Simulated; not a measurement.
# Au2Ti2O6, PBE +U: a self-consistent calculation at fixed positions

Program: an electronic-structure code (development build), plane waves with its own PAW datasets. The cell is a known structure type with other elements put in, at an estimated volume. It was generated, and needn't be a real material.

## Input

Lengths are in Å, energies in eV and positions fractional. Keys for the starting density, mixing and convergence are left out.

```yaml
crystal:
  lattice:
    - [3.67983633, 0.0, 0.0]
    - [0.00930939, 3.67982722, 0.0]
    - [0.01861877, 0.01858234, 7.35961802]
  atoms:
    - { symbol: Au, position: [0.0, 0.0, 0.0] }
    - { symbol: Au, position: [0.0, 0.0, 0.5] }
    - { symbol: Ti, position: [0.487, 0.487, 0.2435], spin: -2.0 }
    - { symbol: Ti, position: [0.487, 0.487, 0.7435], spin: 0.0 }
    - { symbol: O, position: [0.5092, 0.5092, 0.00945] }
    - { symbol: O, position: [0.5092, 0.5092, 0.50945] }
    - { symbol: O, position: [0.0189, 0.5092, 0.2546] }
    - { symbol: O, position: [0.0189, 0.5092, 0.7546] }
    - { symbol: O, position: [0.5092, 0.0189, 0.2546] }
    - { symbol: O, position: [0.5092, 0.0189, 0.7546] }
kpoints:
  mp_grid: { grid: [5, 5, 3], shift: [0.0, 0.0, 0.5] }
magnetization:
  spin_polarized: true
scf:
  occupations: { method: fermi_dirac }
  lower_state_search: "off"
hamiltonian:
  pseudopotentials: { kind: paw }
  xc: pbe
  hubbard:
    projectors: all-electron-ortho-atomic
    sites:
      - { species: Ti, l: d, u_eff: 5.38 }
      - { species: O, l: p, u_eff: 0.0 }
    v: [{ species: [Ti, O], l: [d, p], v: 0.9, r_cut: 2.071 }]
basis:
  ecutwfc: 420
```

## Result

- Free energy: -34691.0014 eV per cell, -3469.1001 eV per atom (its zero depends on the PAW datasets)
- Valence electrons: 98
- Spin: collinear
- Total spin moment of the cell: about 0.8 μB

Electrons near each atom are the smooth valence density's integral over a sphere (radii in Å: Au 1.40, Ti 1.40, O 0.95). The spheres may overlap, only waves up to 11 Å⁻¹ are summed, and the values aren't ionic charges. The spin moments are the program's own, from other spheres that don't overlap.

| Atom | Electrons | Spin moment, μB |
|---|---|---|
| Au 1 | 17.55 | 0.15 |
| Au 2 | 17.55 | 0.15 |
| Ti 3 | 13.60 | -0.01 |
| Ti 4 | 13.60 | -0.01 |
| O 5 | 5.81 | 0.08 |
| O 6 | 5.81 | 0.08 |
| O 7 | 5.81 | 0.08 |
| O 8 | 5.81 | 0.08 |
| O 9 | 5.81 | 0.08 |
| O 10 | 5.81 | 0.08 |

Long-wave Fourier components of the smooth valence density, as its integral over the cell times exp(-iG·r), in electrons:

| h k l | d, Å | Re | Im |
|---|---|---|---|
| 0 1 0 | 3.680 | 0.70 | -1.41 |
| 1 0 0 | 3.680 | 0.70 | -1.41 |
| 0 0 2 | 3.680 | 0.70 | -1.41 |
| 1 1 0 | 2.605 | 25.1 | 4.05 |
| 0 1 2 | 2.605 | 25.1 | 4.05 |
| 1 0 2 | 2.605 | 25.1 | 4.05 |
| 1 -1 0 | 2.599 | 25.1 | 0.00 |
| 0 1 -2 | 2.599 | 25.1 | 0.00 |
| 1 0 -2 | 2.599 | 25.1 | 0.00 |
| 1 1 2 | 2.130 | 25.1 | -7.21 |
| 1 -1 2 | 2.123 | 25.2 | -2.41 |
| 1 -1 -2 | 2.123 | 25.2 | 2.41 |
| 1 1 -2 | 2.123 | 25.2 | -2.41 |
| 0 2 0 | 1.840 | 36.8 | -1.18 |

This state isn't known to be the ground state.
